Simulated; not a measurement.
# Br6H2Hg2, r2SCAN with spin-orbit coupling: a self-consistent calculation at fixed positions

Program: an electronic-structure code (development build), plane waves with its own PAW datasets. The cell is a known structure type with other elements put in, then strained and with its atoms displaced. It was generated, and needn't be a real material.

## Input

Lengths are in Å, energies in eV and positions fractional. Keys for the starting density, mixing and convergence are left out.

```yaml
crystal:
  lattice:
    - [6.6004, 0.120972, 0.071039]
    - [-3.195435, 5.704841, -0.023746]
    - [0.080483, 0.015402, 7.468167]
  atoms:
    - { symbol: Br, position: [0.691858, 0.630187, 0.007449] }
    - { symbol: Br, position: [0.051929, 0.690161, 0.506207] }
    - { symbol: Br, position: [0.384281, 0.082213, 0.009358] }
    - { symbol: Br, position: [0.317095, 0.371744, 0.513607] }
    - { symbol: Br, position: [0.943887, 0.290342, 0.998819] }
    - { symbol: Br, position: [0.646403, 0.962662, 0.494133] }
    - { symbol: H, position: [0.657557, 0.330145, 0.079658] }
    - { symbol: H, position: [0.324635, 0.646193, 0.577668] }
    - { symbol: Hg, position: [0.672743, 0.323565, 0.225875] }
    - { symbol: Hg, position: [0.325528, 0.650364, 0.73589] }
kpoints:
  mp_grid: { grid: [3, 3, 3], shift: [0.5, 0.0, 0.5] }
magnetization:
  noncollinear: true
  spin_orbit: true
scf:
  occupations: { method: fermi_dirac }
hamiltonian:
  pseudopotentials: { kind: paw_fr }
  xc: r2scan
basis:
  ecutwfc: 500
```

## Result

- Free energy: -44361.9085 eV per cell, -4436.1908 eV per atom (its zero depends on the PAW datasets)
- Energy extrapolated to zero smearing: -44361.8987 eV per cell
- Valence electrons: 84
- k-points at the start of the run: 14
- Spin: spinor wavefunctions, with every site's spin moment under 0.01 μB

Electrons near each atom are the smooth valence density's integral over a sphere (radii in Å: Br 1.40, H 0.66, Hg 1.40). The spheres may overlap, only waves up to 11 Å⁻¹ are summed, and the values aren't ionic charges.

| Atom | Electrons |
|---|---|
| Br 1 | 6.10 |
| Br 2 | 6.06 |
| Br 3 | 6.16 |
| Br 4 | 6.15 |
| Br 5 | 6.10 |
| Br 6 | 6.01 |
| H 7 | 1.71 |
| H 8 | 1.37 |
| Hg 9 | 19.07 |
| Hg 10 | 18.93 |

Long-wave Fourier components of the smooth valence density, as its integral over the cell times exp(-iG·r), in electrons:

| h k l | d, Å | Re | Im |
|---|---|---|---|
| 0 0 1 | 7.467 | 1.12 | 0.06 |
| 1 0 0 | 5.817 | -17.9 | 0.91 |
| 0 1 0 | 5.762 | -19.4 | -3.09 |
| 1 -1 0 | 5.637 | -18.8 | 1.31 |
| 1 0 1 | 4.635 | 28.1 | 10.3 |
| 0 1 1 | 4.570 | -27.1 | -13.1 |
| 0 1 -1 | 4.554 | 26.9 | -7.17 |
| 1 0 -1 | 4.543 | -29.8 | 8.97 |
| 1 -1 1 | 4.535 | -27.4 | -6.99 |
| 1 -1 -1 | 4.463 | 27.2 | -11.2 |
| 0 0 2 | 3.733 | -3.48 | -9.88 |
| 1 1 0 | 3.373 | 19.5 | 4.10 |
| 2 -1 0 | 3.298 | 19.1 | -1.45 |
| 1 -2 0 | 3.268 | 17.7 | -3.79 |

This state isn't known to be the ground state.
